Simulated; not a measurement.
# CoC2N2S2, a composed functional: a self-consistent calculation at fixed positions

Program: an electronic-structure code (development build), plane waves with its own PAW datasets. The cell is a known structure type with other elements put in, at an estimated volume. It was generated, and needn't be a real material.

## Input

Lengths are in Å, energies in eV and positions fractional. Keys for the starting density, mixing and convergence are left out.

```yaml
crystal:
  lattice:
    - [0.0, 3.755545, 0.0]
    - [5.334239, -1.877772, 0.0]
    - [1.606143, 0.0, -5.978332]
  atoms:
    - { symbol: Co, position: [0.0, 0.0, 0.0] }
    - { symbol: C, position: [0.75861, 0.51722, 0.778] }
    - { symbol: C, position: [0.24139, 0.48278, 0.222] }
    - { symbol: "N", position: [0.85963, 0.71926, 0.82342] }
    - { symbol: "N", position: [0.14037, 0.28074, 0.17658] }
    - { symbol: S, position: [0.6103, 0.2206, 0.7332] }
    - { symbol: S, position: [0.3897, 0.7794, 0.2668] }
kpoints:
  mp_grid: { grid: [4, 2, 2], shift: [0, 0, 0] }
magnetization:
  spin_polarized: false
scf:
  occupations: { method: fermi_dirac }
hamiltonian:
  pseudopotentials: { kind: paw }
  xc: { preset: r2scan0, exx: 0.329 }
total_charge: 1
basis:
  ecutwfc: 500
```

## Result

The hybrid ran on the mesh above. Its free energy and density were then corrected to a 5×4×3 mesh, by adding the change that an r2SCAN run showed between the two meshes.

- Free energy: -8212.2503 eV per cell, -1173.1786 eV per atom (its zero depends on the PAW datasets)
- Valence electrons: 46
- k-points at the start of the run: 12
- Spin: not polarised

Electrons near each atom are the smooth valence density's integral over a sphere (radii in Å: Co 1.39, C 1.06, N 1.02, S 1.32). The spheres may overlap, only waves up to 11 Å⁻¹ are summed, and the values aren't ionic charges.

| Atom | Electrons |
|---|---|
| Co 1 | 16.09 |
| C 2 | 4.67 |
| C 3 | 4.67 |
| N 4 | 5.25 |
| N 5 | 5.25 |
| S 6 | 5.45 |
| S 7 | 5.45 |

Long-wave Fourier components of the smooth valence density, as its integral over the cell times exp(-iG·r), in electrons:

| h k l | d, Å | Re | Im |
|---|---|---|---|
| 0 0 1 | 5.978 | 19.5 | 0.00 |
| 0 1 0 | 5.152 | 8.59 | 0.00 |
| 0 1 1 | 4.526 | 12.3 | 0.00 |
| 1 0 0 | 3.529 | 13.5 | 0.00 |
| 1 -1 0 | 3.529 | 13.5 | 0.00 |
| 0 1 -1 | 3.481 | 12.5 | 0.00 |
| 1 0 1 | 3.164 | 2.34 | 0.00 |
| 1 -1 -1 | 3.164 | 2.34 | 0.00 |
| 0 0 2 | 2.989 | -0.42 | 0.00 |
| 0 1 2 | 2.937 | 9.93 | 0.00 |
| 1 0 -1 | 2.927 | 26.1 | 0.00 |
| 1 -1 1 | 2.927 | 26.1 | 0.00 |
| 0 2 1 | 2.626 | 14.6 | 0.00 |
| 0 2 0 | 2.576 | 5.81 | 0.00 |

This state isn't known to be the ground state.
